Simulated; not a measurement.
# ErSnPd2, r2SCAN: a self-consistent calculation at fixed positions

Program: an electronic-structure code (development build), plane waves with its own PAW datasets. The cell matches entry 1524550 of the Crystallography Open Database, at 1.002 times its volume per atom.

## Input

Lengths are in Å, energies in eV and positions fractional. Keys for the starting density, mixing and convergence are left out.

```yaml
crystal:
  lattice:
    - [0.0, 3.34448928, 3.34448928]
    - [3.34448928, 0.0, 3.34448928]
    - [3.34448928, 3.34448928, 0.0]
  atoms:
    - { symbol: Er, position: [0.0, 0.0, 0.0] }
    - { symbol: Sn, position: [0.5, 0.5, 0.5] }
    - { symbol: Pd, position: [0.25, 0.25, 0.25] }
    - { symbol: Pd, position: [0.75, 0.75, 0.75] }
kpoints:
  mp_grid: { grid: [5, 5, 5], shift: [0.0, 0.0, 0.0] }
magnetization:
  spin_polarized: false
scf:
  occupations: { method: fermi_dirac }
  lower_state_search: standard
hamiltonian:
  pseudopotentials: { kind: paw }
  xc: r2scan
basis:
  ecutwfc: 500
```

## Result

- Free energy: -32110.0457 eV per cell, -8027.5114 eV per atom (its zero depends on the PAW datasets)
- Energy extrapolated to zero smearing: -32109.8397 eV per cell
- Valence electrons: 72
- k-points at the start of the run: 63 (the crystal's symmetry wasn't imposed)
- Spin: not polarised

Electrons near each atom are the smooth valence density's integral over a sphere (radii in Å: Er 1.40, Sn 1.40, Pd 1.40). The spheres may overlap, only waves up to 11 Å⁻¹ are summed, and the values aren't ionic charges.

| Atom | Electrons |
|---|---|
| Er 1 | 20.09 |
| Sn 2 | 12.32 |
| Pd 3 | 17.38 |
| Pd 4 | 17.38 |

Long-wave Fourier components of the smooth valence density, as its integral over the cell times exp(-iG·r), in electrons:

| h k l | d, Å | Re | Im |
|---|---|---|---|
| 0 1 0 | 3.862 | 6.87 | 0.00 |
| 1 0 0 | 3.862 | 6.87 | 0.00 |
| 1 1 1 | 3.862 | 6.87 | 0.00 |
| 0 0 1 | 3.862 | 6.87 | 0.00 |
| 0 1 1 | 3.345 | -0.90 | 0.00 |
| 1 0 1 | 3.345 | -0.90 | 0.00 |
| 1 1 0 | 3.345 | -0.90 | 0.00 |
| 0 1 -1 | 2.365 | 37.0 | 0.00 |
| 1 0 -1 | 2.365 | 37.0 | 0.00 |
| 1 1 2 | 2.365 | 37.0 | 0.00 |
| 1 2 1 | 2.365 | 37.0 | 0.00 |
| 1 -1 0 | 2.365 | 37.0 | 0.00 |
| 2 1 1 | 2.365 | 37.0 | 0.00 |
| 0 2 1 | 2.017 | 5.08 | 0.00 |

This state isn't known to be the ground state.
